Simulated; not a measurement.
# NiCoAu2, PBE: a self-consistent calculation at fixed positions

Program: an electronic-structure code (development build), plane waves with its own PAW datasets. The cell is a known structure type with other elements put in, at an estimated volume, with no exact symmetry. It was generated, and needn't be a real material.

## Input

Lengths are in Å, energies in eV and positions fractional. Keys for the starting density, mixing and convergence are left out.

```yaml
crystal:
  lattice:
    - [0.18487324, 3.20003858, 3.02723156]
    - [3.16457402, 0.20426555, 3.02834665]
    - [3.27601311, 3.18127691, -0.00322495]
  atoms:
    - { symbol: Ni, position: [0.993941329, 0.003317244, 0.999065841], spin: 1.16, spin_axis: [0.0, 0.0, 1.0] }
    - { symbol: Co, position: [0.244230733, 0.267040372, 0.229278451], spin: 1.74, spin_axis: [0.86603, 0.0, -0.5] }
    - { symbol: Au, position: [0.526605853, 0.493877363, 0.496213968] }
    - { symbol: Au, position: [0.756467187, 0.788703812, 0.722157083] }
kpoints:
  mp_grid: { grid: [5, 5, 5], shift: [0.0, 0.0, 0.0] }
magnetization:
  noncollinear: true
  spin_orbit: false
scf:
  occupations: { method: fermi_dirac }
hamiltonian:
  pseudopotentials: { kind: paw }
  xc: pbe
basis:
  ecutwfc: 420
```

## Result

The moments were held by a constraint that the input above leaves out: spin_locking {"lock_directions": true}.

- Free energy: -37262.9767 eV per cell, -9315.7442 eV per atom (its zero depends on the PAW datasets)
- Energy extrapolated to zero smearing: -37262.8811 eV per cell
- Valence electrons: 73
- k-points at the start of the run: 63
- Spin: spinor wavefunctions
- Total spin moment of the cell: about (1.6, 0.0, -0.9) μB

Electrons near each atom are the smooth valence density's integral over a sphere (radii in Å: Ni 1.38, Co 1.39, Au 1.40). The spheres may overlap, only waves up to 11 Å⁻¹ are summed, and the values aren't ionic charges. The spin moments are the program's own, under a smooth weight round each atom that overlaps its neighbours', so an atom can show some of a neighbour's spin and they needn't add up to the total.

| Atom | Electrons | Spin moment (x, y, z), μB |
|---|---|---|
| Ni 1 | 17.52 | 0.01, 0.00, 0.00 |
| Co 2 | 16.42 | 1.55, 0.00, -0.89 |
| Au 3 | 18.13 | 0.02, 0.00, -0.01 |
| Au 4 | 18.11 | 0.02, 0.00, -0.01 |

Long-wave Fourier components of the smooth valence density, as its integral over the cell times exp(-iG·r), in electrons:

| h k l | d, Å | Re | Im |
|---|---|---|---|
| 1 1 1 | 3.706 | -1.06 | 1.92 |
| 0 0 1 | 3.587 | 0.71 | -0.52 |
| 1 0 0 | 3.494 | 2.57 | 2.47 |
| 0 1 0 | 3.437 | 3.14 | -1.44 |
| 0 1 1 | 3.120 | 1.08 | 1.08 |
| 1 0 1 | 3.081 | 1.22 | -4.84 |
| 1 1 0 | 3.030 | 1.48 | 2.92 |
| 1 1 2 | 2.282 | 39.1 | 2.21 |
| 2 1 1 | 2.200 | 37.5 | -1.73 |
| 1 2 1 | 2.184 | 37.1 | -3.78 |
| 1 0 -1 | 2.163 | 36.9 | -3.81 |
| 0 1 -1 | 2.123 | 35.5 | -5.68 |
| 1 -1 0 | 2.112 | 35.9 | 2.05 |
| 1 2 2 | 1.927 | 5.52 | -2.38 |
